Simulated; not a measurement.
# AgSbMn3, PBE: a self-consistent calculation at fixed positions

Program: an electronic-structure code (development build), plane waves with its own PAW datasets. The cell is a known structure type with other elements put in, at an estimated volume. It was generated, and needn't be a real material.

## Input

Lengths are in Å, energies in eV and positions fractional. Keys for the starting density, mixing and convergence are left out.

```yaml
crystal:
  lattice:
    - [4.442184, 0.0, 0.0]
    - [0.0, 4.442184, 0.0]
    - [0.0, 0.0, 4.442184]
  atoms:
    - { symbol: Ag, position: [0.0, 0.0, 0.0] }
    - { symbol: Sb, position: [0.5, 0.5, 0.5] }
    - { symbol: Mn, position: [0.0, 0.5, 0.5] }
    - { symbol: Mn, position: [0.5, 0.0, 0.5] }
    - { symbol: Mn, position: [0.5, 0.5, 0.0] }
kpoints:
  mp_grid: { grid: [4, 4, 4], shift: [0.5, 0.5, 0.5] }
magnetization:
  spin_polarized: false
scf:
  occupations: { method: fermi_dirac }
  lower_state_search: "off"
hamiltonian:
  pseudopotentials: { kind: paw }
  xc: pbe
basis:
  ecutwfc: 420
```

## Result

- Free energy: -25761.5818 eV per cell, -5152.3164 eV per atom (its zero depends on the PAW datasets)
- Energy extrapolated to zero smearing: -25761.3718 eV per cell
- Valence electrons: 79
- k-points at the start of the run: 4
- Spin: not polarised

Electrons near each atom are the smooth valence density's integral over a sphere (radii in Å: Ag 1.40, Sb 1.40, Mn 1.40). The spheres may overlap, only waves up to 11 Å⁻¹ are summed, and the values aren't ionic charges.

| Atom | Electrons |
|---|---|
| Ag 1 | 17.89 |
| Sb 2 | 14.49 |
| Mn 3 | 14.74 |
| Mn 4 | 14.74 |
| Mn 5 | 14.74 |

Long-wave Fourier components of the smooth valence density, as its integral over the cell times exp(-iG·r), in electrons:

| h k l | d, Å | Re | Im |
|---|---|---|---|
| 0 0 1 | 4.442 | -8.39 | 0.00 |
| 0 1 0 | 4.442 | -8.39 | 0.00 |
| 1 0 0 | 4.442 | -8.39 | 0.00 |
| 0 1 1 | 3.141 | 11.6 | 0.00 |
| 0 1 -1 | 3.141 | 11.6 | 0.00 |
| 1 0 1 | 3.141 | 11.6 | 0.00 |
| 1 0 -1 | 3.141 | 11.6 | 0.00 |
| 1 1 0 | 3.141 | 11.6 | 0.00 |
| 1 -1 0 | 3.141 | 11.6 | 0.00 |
| 1 1 1 | 2.565 | 31.3 | 0.00 |
| 1 1 -1 | 2.565 | 31.3 | 0.00 |
| 1 -1 1 | 2.565 | 31.3 | 0.00 |
| 1 -1 -1 | 2.565 | 31.3 | 0.00 |
| 0 0 2 | 2.221 | 41.1 | 0.00 |

This state isn't known to be the ground state.
